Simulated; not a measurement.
# Cr2N2, PBE: a self-consistent calculation at fixed positions

Program: an electronic-structure code (development build), plane waves with its own PAW datasets. The cell is a known structure type with other elements put in, at an estimated volume. It was generated, and needn't be a real material.

## Input

Lengths are in Å, energies in eV and positions fractional. Keys for the starting density, mixing and convergence are left out.

```yaml
crystal:
  lattice:
    - [0.0, 2.028864, 2.028864]
    - [4.057728, 0.0, 4.057728]
    - [2.028864, 2.028864, 0.0]
  atoms:
    - { symbol: Cr, position: [0.0, 0.0, 0.0], spin: 1.96, spin_axis: [0.0, 0.0, 1.0] }
    - { symbol: "N", position: [0.5, 0.25, 0.5] }
    - { symbol: Cr, position: [0.0, 0.5, 0.0], spin: 1.96, spin_axis: [0.99895, 0.0, -0.04577] }
    - { symbol: "N", position: [0.5, 0.75, 0.5] }
kpoints:
  mp_grid: { grid: [8, 4, 8], shift: [0.0, 0.5, 0.0] }
magnetization:
  noncollinear: true
  spin_orbit: false
scf:
  occupations: { method: fermi_dirac }
hamiltonian:
  pseudopotentials: { kind: paw }
  xc: pbe
basis:
  ecutwfc: 420
```

## Result

The moments were held by a constraint that the input above leaves out: spin_locking {"lock_directions": true}.

- Free energy: -7524.9654 eV per cell, -1881.2413 eV per atom (its zero depends on the PAW datasets)
- Energy extrapolated to zero smearing: -7524.9246 eV per cell
- Valence electrons: 38
- k-points at the start of the run: 30
- Spin: spinor wavefunctions
- Total spin moment of the cell: about (2.3, 0.0, 2.2) μB

Electrons near each atom are the smooth valence density's integral over a sphere (radii in Å: Cr 1.40, N 1.02). The spheres may overlap, only waves up to 11 Å⁻¹ are summed, and the values aren't ionic charges. The spin moments are the program's own, under a smooth weight round each atom that overlaps its neighbours', so an atom can show some of a neighbour's spin and they needn't add up to the total.

| Atom | Electrons | Spin moment (x, y, z), μB |
|---|---|---|
| Cr 1 | 14.37 | 0.01, 0.00, 2.10 |
| N 2 | 5.11 | 0.24, 0.00, 0.23 |
| Cr 3 | 14.37 | 2.10, 0.00, -0.09 |
| N 4 | 5.11 | 0.24, 0.00, 0.23 |

Long-wave Fourier components of the smooth valence density, as its integral over the cell times exp(-iG·r), in electrons:

| h k l | d, Å | Re | Im |
|---|---|---|---|
| 0 0 1 | 2.343 | 10.2 | 0.00 |
| 0 2 0 | 2.343 | 10.2 | 0.00 |
| 1 0 0 | 2.343 | 10.2 | 0.00 |
| 1 2 1 | 2.343 | 10.2 | 0.00 |
| 0 2 1 | 2.029 | 17.7 | 0.00 |
| 1 0 1 | 2.029 | 17.7 | 0.00 |
| 1 2 0 | 2.029 | 17.7 | 0.00 |
| 0 2 -1 | 1.435 | 10.1 | 0.00 |
| 1 0 -1 | 1.435 | 10.1 | 0.00 |
| 1 2 2 | 1.435 | 10.1 | 0.00 |
| 1 4 1 | 1.435 | 10.1 | 0.00 |
| 1 -2 0 | 1.435 | 10.1 | 0.00 |
| 2 2 1 | 1.435 | 10.1 | 0.00 |
| 0 2 2 | 1.224 | 4.95 | 0.00 |
